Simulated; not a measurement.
# MgP2K4, PBE: a self-consistent calculation at fixed positions

Program: an electronic-structure code (development build), plane waves with its own PAW datasets. The cell is a known structure type with other elements put in, then strained and with its atoms displaced. It was generated, and needn't be a real material.

## Input

Lengths are in Å, energies in eV and positions fractional. Keys for the starting density, mixing and convergence are left out.

```yaml
crystal:
  lattice:
    - [5.800668, 0.023429, -0.045413]
    - [-2.880044, 5.04787, -0.033649]
    - [-0.083285, -3.473011, 8.829792]
  atoms:
    - { symbol: Mg, position: [0.016894, 0.989668, 0.978698] }
    - { symbol: P, position: [0.102063, 0.191959, 0.241946] }
    - { symbol: P, position: [0.942002, 0.899565, 0.757414] }
    - { symbol: K, position: [0.384369, 0.783275, 0.172906] }
    - { symbol: K, position: [0.644159, 0.229797, 0.83989] }
    - { symbol: K, position: [0.227603, 0.452417, 0.62108] }
    - { symbol: K, position: [0.808613, 0.558958, 0.36839] }
kpoints:
  mp_grid: { grid: [4, 4, 2], shift: [0.0, 0.5, 0.0] }
magnetization:
  spin_polarized: false
scf:
  occupations: { method: fermi_dirac }
  lower_state_search: "off"
hamiltonian:
  pseudopotentials: { kind: paw }
  xc: pbe
basis:
  ecutwfc: 420
```

## Result

- Free energy: -9587.4582 eV per cell, -1369.6369 eV per atom (its zero depends on the PAW datasets)
- Energy extrapolated to zero smearing: -9587.4563 eV per cell
- Valence electrons: 56
- k-points at the start of the run: 16
- Spin: not polarised

Electrons near each atom are the smooth valence density's integral over a sphere (radii in Å: Mg 1.40, P 1.39, K 1.40). The spheres may overlap, only waves up to 11 Å⁻¹ are summed, and the values aren't ionic charges.

| Atom | Electrons |
|---|---|
| Mg 1 | 9.57 |
| P 2 | 4.34 |
| P 3 | 4.55 |
| K 4 | 7.83 |
| K 5 | 7.84 |
| K 6 | 7.82 |
| K 7 | 7.83 |

Long-wave Fourier components of the smooth valence density, as its integral over the cell times exp(-iG·r), in electrons:

| h k l | d, Å | Re | Im |
|---|---|---|---|
| 0 0 1 | 8.790 | 6.52 | 0.52 |
| 0 1 -1 | 4.989 | 9.81 | -2.82 |
| 1 0 0 | 4.936 | 9.10 | -1.36 |
| 1 -1 0 | 4.929 | 4.93 | 0.07 |
| 1 0 -1 | 4.754 | 4.15 | -1.02 |
| 0 1 0 | 4.688 | 2.04 | -0.33 |
| 1 -1 1 | 4.684 | 2.01 | 0.62 |
| 0 0 2 | 4.395 | -5.88 | 2.65 |
| 0 1 -2 | 4.057 | -2.83 | -1.63 |
| 1 -1 -1 | 3.996 | 2.30 | -3.51 |
| 1 0 1 | 3.961 | -0.35 | 1.67 |
| 1 0 -2 | 3.693 | 25.5 | -4.36 |
| 1 -1 2 | 3.630 | 25.2 | -1.34 |
| 0 1 1 | 3.611 | 25.0 | 1.67 |

This state isn't known to be the ground state.
